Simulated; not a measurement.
# Bi2Er2, r2SCAN: a self-consistent calculation at fixed positions

Program: an electronic-structure code (development build), plane waves with its own PAW datasets. The cell is strained, with displaced atoms. It was generated, and needn't be a real material.

## Input

Lengths are in Å, energies in eV and positions fractional. Keys for the starting density, mixing and convergence are left out.

```yaml
crystal:
  lattice:
    - [-3.085789, 6.313559, 3.098819]
    - [3.087589, 0.005582, 3.089455]
    - [3.132708, 3.200007, -0.039537]
  atoms:
    - { symbol: Bi, position: [0.979365, 0.992295, 0.020087] }
    - { symbol: Bi, position: [0.538336, 0.511733, 0.001761] }
    - { symbol: Er, position: [0.239445, 0.715105, 0.537378] }
    - { symbol: Er, position: [0.776349, 0.24395, 0.486331] }
kpoints:
  mp_grid: { grid: [3, 5, 5], shift: [0.0, 0.5, 0.5] }
magnetization:
  spin_polarized: false
scf:
  occupations: { method: fermi_dirac }
  lower_state_search: standard
hamiltonian:
  pseudopotentials: { kind: paw }
  xc: r2scan
basis:
  ecutwfc: 500
```

## Result

- Free energy: -49018.7826 eV per cell, -12254.6956 eV per atom (its zero depends on the PAW datasets)
- Energy extrapolated to zero smearing: -49018.4074 eV per cell
- Valence electrons: 74
- k-points at the start of the run: 38
- Spin: not polarised

Electrons near each atom are the smooth valence density's integral over a sphere (radii in Å: Bi 1.40, Er 1.40). The spheres may overlap, only waves up to 11 Å⁻¹ are summed, and the values aren't ionic charges.

| Atom | Electrons |
|---|---|
| Bi 1 | 13.18 |
| Bi 2 | 13.04 |
| Er 3 | 19.87 |
| Er 4 | 20.05 |

Long-wave Fourier components of the smooth valence density, as its integral over the cell times exp(-iG·r), in electrons:

| h k l | d, Å | Re | Im |
|---|---|---|---|
| 1 0 0 | 7.206 | 4.91 | 4.70 |
| 1 0 1 | 3.849 | 1.82 | 2.32 |
| 0 1 1 | 3.754 | -2.27 | -0.02 |
| 0 1 0 | 3.751 | -2.91 | 0.78 |
| 0 0 1 | 3.665 | -12.8 | 1.07 |
| 1 1 1 | 3.603 | -13.7 | -2.70 |
| 2 0 0 | 3.603 | -13.6 | 1.15 |
| 1 -1 0 | 3.595 | -12.8 | 4.91 |
| 2 0 1 | 3.177 | 45.3 | -8.04 |
| 1 1 0 | 3.111 | 44.9 | 1.20 |
| 1 -1 -1 | 3.109 | 45.2 | -2.60 |
| 1 0 -1 | 2.888 | -7.78 | 3.46 |
| 2 1 1 | 2.868 | -3.49 | 5.60 |
| 2 -1 0 | 2.861 | -3.41 | 5.44 |

This state isn't known to be the ground state.
